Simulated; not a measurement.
# Re2Ga2Si, a composed functional: a self-consistent calculation at fixed positions

Program: an electronic-structure code (development build), plane waves with its own PAW datasets. The cell is a crystal's, with a point defect. It was generated, and needn't be a real material.

## Input

Lengths are in Å, energies in eV and positions fractional. Keys for the starting density, mixing and convergence are left out.

```yaml
crystal:
  lattice:
    - [3.222125, -0.009171, 0.008887]
    - [-0.009171, 3.142367, 0.005684]
    - [0.022408, 0.014333, 8.351469]
  atoms:
    - { symbol: Re, position: [0.719886, 0.739729, 0.751283] }
    - { symbol: Re, position: [0.24016, 0.279624, 0.249044] }
    - { symbol: Ga, position: [0.217513, 0.22051, 0.905706] }
    - { symbol: Ga, position: [0.723582, 0.768097, 0.085583] }
    - { symbol: Si, position: [0.706151, 0.729562, 0.439868] }
kpoints:
  mp_grid: { grid: [6, 6, 2], shift: [0.5, 0.5, 0.0] }
magnetization:
  spin_polarized: false
scf:
  occupations: { method: fermi_dirac, width: 0.0132 }
  lower_state_search: "off"
hamiltonian:
  pseudopotentials: { kind: paw }
  xc: { exchange: r2scan, correlation: pbe }
basis:
  ecutwfc: 500
```

## Result

- Free energy: -29972.9761 eV per cell, -5994.5952 eV per atom (its zero depends on the PAW datasets)
- Energy extrapolated to zero smearing: -29972.9746 eV per cell
- Valence electrons: 60
- k-points at the start of the run: 36
- Spin: not polarised

Electrons near each atom are the smooth valence density's integral over a sphere (radii in Å: Re 1.40, Ga 1.40, Si 1.40). The spheres may overlap, only waves up to 11 Å⁻¹ are summed, and the values aren't ionic charges.

| Atom | Electrons |
|---|---|
| Re 1 | 13.52 |
| Re 2 | 13.62 |
| Ga 3 | 12.53 |
| Ga 4 | 12.50 |
| Si 5 | 3.22 |

Long-wave Fourier components of the smooth valence density, as its integral over the cell times exp(-iG·r), in electrons:

| h k l | d, Å | Re | Im |
|---|---|---|---|
| 0 0 1 | 8.351 | 17.8 | -0.67 |
| 0 0 2 | 4.176 | -11.2 | 1.91 |
| 1 0 0 | 3.222 | -1.14 | 1.11 |
| 0 1 0 | 3.142 | 0.44 | 1.38 |
| 1 0 1 | 3.012 | -5.89 | -0.70 |
| 1 0 -1 | 3.001 | 6.84 | -0.45 |
| 0 1 1 | 2.945 | -3.68 | 0.95 |
| 0 1 -1 | 2.938 | 8.40 | -1.98 |
| 0 0 3 | 2.784 | -3.00 | -0.72 |
| 1 0 2 | 2.558 | 14.8 | 3.96 |
| 1 0 -2 | 2.544 | -13.3 | -1.25 |
| 0 1 2 | 2.515 | 16.6 | 1.67 |
| 0 1 -2 | 2.506 | -11.3 | 0.60 |
| 1 -1 0 | 2.256 | 26.1 | 4.35 |

This state isn't known to be the ground state.
